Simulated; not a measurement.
# V2Zr2Si, HSE06: a self-consistent calculation at fixed positions

Program: an electronic-structure code (development build), plane waves with its own PAW datasets. The cell is a crystal's, with a point defect. It was generated, and needn't be a real material.

## Input

Lengths are in Å, energies in eV and positions fractional. Keys for the starting density, mixing and convergence are left out.

```yaml
crystal:
  lattice:
    - [3.615186, -0.032215, -0.00101]
    - [-0.032215, 3.517599, 0.074942]
    - [-0.001972, 0.146275, 7.242209]
  atoms:
    - { symbol: V, position: [0.013046, 0.015131, 0.001211] }
    - { symbol: V, position: [0.531603, 0.51101, 0.993912] }
    - { symbol: Zr, position: [0.472222, 0.984697, 0.6412] }
    - { symbol: Zr, position: [0.006301, 0.491715, 0.353842] }
    - { symbol: Si, position: [0.981341, 0.508989, 0.744897] }
kpoints:
  mp_grid: { grid: [3, 3, 2], shift: [0, 0, 0] }
magnetization:
  spin_polarized: false
scf:
  occupations: { method: fermi_dirac, width: 0.1103 }
hamiltonian:
  pseudopotentials: { kind: paw }
  xc: hse06
basis:
  ecutwfc: 420
```

## Result

The hybrid ran on the mesh above. Its free energy and density were then corrected to a 5×5×3 mesh, by adding the change that a PBE run showed between the two meshes.

- Free energy: -14830.7573 eV per cell, -2966.1515 eV per atom (its zero depends on the PAW datasets)
- Valence electrons: 54
- k-points at the start of the run: 10
- Spin: not polarised

Electrons near each atom are the smooth valence density's integral over a sphere (radii in Å: V 1.40, Zr 1.40, Si 1.40). The spheres may overlap, only waves up to 11 Å⁻¹ are summed, and the values aren't ionic charges.

| Atom | Electrons |
|---|---|
| V 1 | 12.38 |
| V 2 | 12.38 |
| Zr 3 | 10.16 |
| Zr 4 | 9.85 |
| Si 5 | 3.95 |

Long-wave Fourier components of the smooth valence density, as its integral over the cell times exp(-iG·r), in electrons:

| h k l | d, Å | Re | Im |
|---|---|---|---|
| 0 0 1 | 7.237 | 10.8 | 3.50 |
| 0 0 2 | 3.619 | 13.8 | 0.34 |
| 1 0 0 | 3.615 | 1.94 | -0.20 |
| 0 1 0 | 3.515 | -1.65 | 0.17 |
| 1 0 1 | 3.234 | 0.69 | -7.11 |
| 1 0 -1 | 3.234 | -0.23 | 10.9 |
| 0 1 1 | 3.215 | -0.97 | 7.75 |
| 0 1 -1 | 3.111 | 0.72 | -8.36 |
| 0 1 2 | 2.575 | 1.43 | -10.2 |
| 1 0 2 | 2.557 | -1.37 | 9.41 |
| 1 0 -2 | 2.557 | 0.14 | -7.39 |
| 1 -1 0 | 2.543 | 4.33 | -0.87 |
| 1 1 0 | 2.498 | 4.22 | -4.44 |
| 0 1 -2 | 2.471 | 0.02 | 9.01 |

This state isn't known to be the ground state.
